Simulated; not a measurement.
# F6KYCs2, a composed functional: a self-consistent calculation at fixed positions

Program: an electronic-structure code (development build), plane waves with its own PAW datasets. The cell is strained, with displaced atoms. It was generated, and needn't be a real material.

## Input

Lengths are in Å, energies in eV and positions fractional. Keys for the starting density, mixing and convergence are left out.

```yaml
crystal:
  lattice:
    - [0.000766, 4.754542, 4.777608]
    - [4.767389, 0.021286, 4.757088]
    - [4.770659, 4.737292, 0.018016]
  atoms:
    - { symbol: F, position: [0.779523, 0.232131, 0.219402] }
    - { symbol: F, position: [0.225076, 0.782678, 0.22692] }
    - { symbol: F, position: [0.224764, 0.77314, 0.767691] }
    - { symbol: F, position: [0.771562, 0.229817, 0.775432] }
    - { symbol: F, position: [0.218382, 0.218976, 0.776193] }
    - { symbol: F, position: [0.769413, 0.771694, 0.227117] }
    - { symbol: K, position: [0.503036, 0.498653, 0.511191] }
    - { symbol: "Y", position: [0.001885, 0.998468, 0.998588] }
    - { symbol: Cs, position: [0.24888, 0.239674, 0.254413] }
    - { symbol: Cs, position: [0.748001, 0.746929, 0.756893] }
kpoints:
  mp_grid: { grid: [3, 4, 4], shift: [0.0, 0.0, 0.5] }
magnetization:
  spin_polarized: false
scf:
  occupations: { method: fermi_dirac }
  lower_state_search: "off"
hamiltonian:
  pseudopotentials: { kind: paw }
  xc: { exchange: r2scan, correlation: pbesol }
basis:
  ecutwfc: 500
```

## Result

- Free energy: -21690.7270 eV per cell, -2169.0727 eV per atom (its zero depends on the PAW datasets)
- Energy extrapolated to zero smearing: -21690.7270 eV per cell
- Valence electrons: 80
- k-points at the start of the run: 24
- Spin: not polarised

Electrons near each atom are the smooth valence density's integral over a sphere (radii in Å: F 0.96, K 1.40, Y 1.40, Cs 1.40). The spheres may overlap, only waves up to 11 Å⁻¹ are summed, and the values aren't ionic charges.

| Atom | Electrons |
|---|---|
| F 1 | 6.76 |
| F 2 | 6.76 |
| F 3 | 6.76 |
| F 4 | 6.77 |
| F 5 | 6.77 |
| F 6 | 6.76 |
| K 7 | 7.88 |
| Y 8 | 9.14 |
| Cs 9 | 6.68 |
| Cs 10 | 6.68 |

Long-wave Fourier components of the smooth valence density, as its integral over the cell times exp(-iG·r), in electrons:

| h k l | d, Å | Re | Im |
|---|---|---|---|
| 1 1 1 | 5.505 | 6.15 | 0.72 |
| 1 0 0 | 5.504 | 7.32 | 0.13 |
| 0 0 1 | 5.477 | 7.19 | 0.60 |
| 0 1 0 | 5.472 | 7.38 | -0.01 |
| 0 1 1 | 4.769 | 17.0 | -1.03 |
| 1 1 0 | 4.758 | 17.2 | -2.28 |
| 1 0 1 | 4.735 | 17.0 | 0.34 |
| 2 1 1 | 3.370 | 8.15 | -1.21 |
| 1 0 -1 | 3.369 | 8.26 | 0.77 |
| 1 2 1 | 3.367 | 8.00 | -1.67 |
| 1 1 2 | 3.361 | 7.82 | -0.42 |
| 1 -1 0 | 3.359 | 8.10 | -1.01 |
| 0 1 -1 | 3.343 | 8.08 | 0.24 |
| 1 2 2 | 2.876 | -0.35 | 0.73 |

This state isn't known to be the ground state.
